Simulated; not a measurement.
# RuSr2H6, PBE: a self-consistent calculation at fixed positions

Program: an electronic-structure code (development build), plane waves with its own PAW datasets. The cell is strained, with displaced atoms. It was generated, and needn't be a real material.

## Input

Lengths are in Å, energies in eV and positions fractional. Keys for the starting density, mixing and convergence are left out.

```yaml
crystal:
  lattice:
    - [0.013018, 3.797766, 3.802066]
    - [3.798684, 0.01108, 3.804004]
    - [3.804971, 3.805991, 0.004793]
  atoms:
    - { symbol: Ru, position: [0.998527, 0.003964, 0.99391] }
    - { symbol: Sr, position: [0.229696, 0.265676, 0.260294] }
    - { symbol: Sr, position: [0.74004, 0.758798, 0.76037] }
    - { symbol: H, position: [0.777174, 0.214854, 0.232523] }
    - { symbol: H, position: [0.212352, 0.773893, 0.219514] }
    - { symbol: H, position: [0.217224, 0.791297, 0.767877] }
    - { symbol: H, position: [0.780302, 0.235481, 0.761828] }
    - { symbol: H, position: [0.226885, 0.201958, 0.793266] }
    - { symbol: H, position: [0.770671, 0.810688, 0.204059] }
kpoints:
  mp_grid: { grid: [4, 4, 4], shift: [0.5, 0.5, 0.0] }
magnetization:
  spin_polarized: false
scf:
  occupations: { method: fermi_dirac }
  lower_state_search: "off"
hamiltonian:
  pseudopotentials: { kind: paw }
  xc: pbe
basis:
  ecutwfc: 420
```

## Result

- Free energy: -13067.4031 eV per cell, -1451.9337 eV per atom (its zero depends on the PAW datasets)
- Energy extrapolated to zero smearing: -13067.4031 eV per cell
- Valence electrons: 42
- k-points at the start of the run: 32
- Spin: not polarised

Electrons near each atom are the smooth valence density's integral over a sphere (radii in Å: Ru 1.40, Sr 1.40, H 0.66). The spheres may overlap, only waves up to 11 Å⁻¹ are summed, and the values aren't ionic charges.

| Atom | Electrons |
|---|---|
| Ru 1 | 15.87 |
| Sr 2 | 8.04 |
| Sr 3 | 8.04 |
| H 4 | 0.69 |
| H 5 | 0.71 |
| H 6 | 0.71 |
| H 7 | 0.69 |
| H 8 | 0.73 |
| H 9 | 0.74 |

Long-wave Fourier components of the smooth valence density, as its integral over the cell times exp(-iG·r), in electrons:

| h k l | d, Å | Re | Im |
|---|---|---|---|
| 1 1 1 | 4.396 | 13.5 | 0.31 |
| 0 0 1 | 4.389 | 13.5 | 0.52 |
| 0 1 0 | 4.379 | 13.5 | -0.33 |
| 1 0 0 | 4.376 | 14.0 | 0.17 |
| 1 1 0 | 3.801 | 1.67 | -0.36 |
| 1 0 1 | 3.796 | 1.58 | 0.12 |
| 0 1 1 | 3.795 | 1.71 | 1.87 |
| 1 1 2 | 2.691 | 15.4 | -0.52 |
| 1 2 1 | 2.688 | 15.5 | -0.88 |
| 2 1 1 | 2.687 | 15.5 | 0.61 |
| 0 1 -1 | 2.685 | 15.5 | -0.49 |
| 1 0 -1 | 2.683 | 15.3 | 0.96 |
| 1 -1 0 | 2.677 | 15.3 | 1.60 |
| 2 2 1 | 2.294 | 6.94 | 0.09 |

This state isn't known to be the ground state.
